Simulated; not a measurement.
# Pr3Ga3Mg3, r2SCAN: a self-consistent calculation at fixed positions

Program: an electronic-structure code (development build), plane waves with its own PAW datasets. The cell is strained, with displaced atoms. It was generated, and needn't be a real material.

## Input

Lengths are in Å, energies in eV and positions fractional. Keys for the starting density, mixing and convergence are left out.

```yaml
crystal:
  lattice:
    - [3.634438, 6.401347, -0.018844]
    - [-3.787866, 6.489929, 0.053354]
    - [-0.043739, 0.012071, 4.458399]
  atoms:
    - { symbol: Pr, position: [0.43387, 0.573498, 0.98129] }
    - { symbol: Pr, position: [0.580463, 0.998613, 0.976397] }
    - { symbol: Pr, position: [0.99708, 0.429681, 0.992405] }
    - { symbol: Ga, position: [0.00139, 0.011185, 0.006885] }
    - { symbol: Ga, position: [0.33204, 0.335683, 0.493161] }
    - { symbol: Ga, position: [0.697449, 0.644201, 0.50873] }
    - { symbol: Mg, position: [0.741823, 0.255729, 0.497106] }
    - { symbol: Mg, position: [0.255943, 0.99721, 0.502801] }
    - { symbol: Mg, position: [0.016107, 0.757372, 0.497005] }
kpoints:
  mp_grid: { grid: [3, 3, 4], shift: [0.0, 0.5, 0.0] }
magnetization:
  spin_polarized: false
scf:
  occupations: { method: fermi_dirac }
  lower_state_search: standard
hamiltonian:
  pseudopotentials: { kind: paw }
  xc: r2scan
basis:
  ecutwfc: 500
```

## Result

- Free energy: -37996.1462 eV per cell, -4221.7940 eV per atom (its zero depends on the PAW datasets)
- Energy extrapolated to zero smearing: -37995.6266 eV per cell
- Valence electrons: 108
- k-points at the start of the run: 19
- Spin: not polarised

Electrons near each atom are the smooth valence density's integral over a sphere (radii in Å: Pr 1.40, Ga 1.40, Mg 1.40). The spheres may overlap, only waves up to 11 Å⁻¹ are summed, and the values aren't ionic charges.

| Atom | Electrons |
|---|---|
| Pr 1 | 10.41 |
| Pr 2 | 10.39 |
| Pr 3 | 10.43 |
| Ga 4 | 12.06 |
| Ga 5 | 12.14 |
| Ga 6 | 12.16 |
| Mg 7 | 9.00 |
| Mg 8 | 8.96 |
| Mg 9 | 8.94 |

Long-wave Fourier components of the smooth valence density, as its integral over the cell times exp(-iG·r), in electrons:

| h k l | d, Å | Re | Im |
|---|---|---|---|
| 0 1 0 | 6.497 | -0.93 | -1.26 |
| 1 1 0 | 6.444 | 1.48 | -0.68 |
| 1 0 0 | 6.365 | 2.03 | 0.92 |
| 0 0 1 | 4.458 | -10.4 | 2.22 |
| 1 2 0 | 3.757 | 14.6 | -2.18 |
| 1 -1 0 | 3.710 | 13.2 | -6.62 |
| 0 1 1 | 3.710 | 6.92 | -0.38 |
| 2 1 0 | 3.680 | 14.7 | 0.39 |
| 1 0 -1 | 3.676 | 6.71 | 2.55 |
| 1 1 1 | 3.675 | 7.17 | -2.39 |
| 1 1 -1 | 3.658 | 5.58 | -0.18 |
| 0 1 -1 | 3.643 | 9.05 | 0.47 |
| 1 0 1 | 3.627 | 5.04 | -1.28 |
| 0 2 0 | 3.249 | 9.08 | -0.79 |

This state isn't known to be the ground state.
